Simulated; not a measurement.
# TiMn3N, PBE +U: a self-consistent calculation at fixed positions

Program: an electronic-structure code (development build), plane waves with its own PAW datasets. The cell is a known structure type with other elements put in, at an estimated volume. It was generated, and needn't be a real material.

## Input

Lengths are in Å, energies in eV and positions fractional. Keys for the starting density, mixing and convergence are left out.

```yaml
crystal:
  lattice:
    - [4.03147144, 0.0, 0.0]
    - [0.0, 4.03147144, 0.0]
    - [0.0, 0.0, 4.03147144]
  atoms:
    - { symbol: Ti, position: [0.0, 0.0, 0.0], spin: 1.0 }
    - { symbol: Mn, position: [0.0, 0.5, 0.5], spin: -4.5 }
    - { symbol: Mn, position: [0.5, 0.0, 0.5], spin: 4.5 }
    - { symbol: Mn, position: [0.5, 0.5, 0.0], spin: -4.5 }
    - { symbol: "N", position: [0.5, 0.5, 0.5] }
kpoints:
  mp_grid: { grid: [5, 5, 5], shift: [0.0, 0.0, 0.0] }
magnetization:
  spin_polarized: true
scf:
  occupations: { method: methfessel_paxton, width: 0.1822 }
hamiltonian:
  pseudopotentials: { kind: paw }
  xc: pbe
  hubbard:
    projectors: all-electron-ortho-atomic
    sites:
      - { species: Mn, l: d, u_eff: 3.07 }
      - { species: Ti, l: d, u_eff: 2.17 }
basis:
  ecutwfc: 420
```

## Result

- Free energy: -14574.0087 eV per cell, -2914.8017 eV per atom (its zero depends on the PAW datasets)
- Energy extrapolated to zero smearing: -14574.0076 eV per cell
- Valence electrons: 62
- k-points at the start of the run: 18
- Spin: collinear
- Total spin moment of the cell: about -8.1 μB

Electrons near each atom are the smooth valence density's integral over a sphere (radii in Å: Ti 1.40, Mn 1.40, N 1.02). The spheres may overlap, only waves up to 11 Å⁻¹ are summed, and the values aren't ionic charges. The spin moments are the program's own, from other spheres that don't overlap.

| Atom | Electrons | Spin moment, μB |
|---|---|---|
| Ti 1 | 10.92 | 1.90 |
| Mn 2 | 14.67 | -3.23 |
| Mn 3 | 14.67 | -3.23 |
| Mn 4 | 14.67 | -3.23 |
| N 5 | 5.07 | 0.17 |

Long-wave Fourier components of the smooth valence density, as its integral over the cell times exp(-iG·r), in electrons:

| h k l | d, Å | Re | Im |
|---|---|---|---|
| 0 0 1 | 4.032 | -7.09 | 0.00 |
| 0 1 0 | 4.032 | -7.09 | 0.00 |
| 1 0 0 | 4.032 | -7.09 | 0.00 |
| 0 1 1 | 2.851 | 0.17 | 0.00 |
| 0 1 -1 | 2.851 | 0.17 | 0.00 |
| 1 0 1 | 2.851 | 0.17 | 0.00 |
| 1 0 -1 | 2.851 | 0.17 | 0.00 |
| 1 1 0 | 2.851 | 0.17 | 0.00 |
| 1 -1 0 | 2.851 | 0.17 | 0.00 |
| 1 1 1 | 2.328 | 29.0 | 0.00 |
| 1 1 -1 | 2.328 | 29.0 | 0.00 |
| 1 -1 1 | 2.328 | 29.0 | 0.00 |
| 1 -1 -1 | 2.328 | 29.0 | 0.00 |
| 0 0 2 | 2.016 | 29.7 | 0.00 |

This state isn't known to be the ground state.
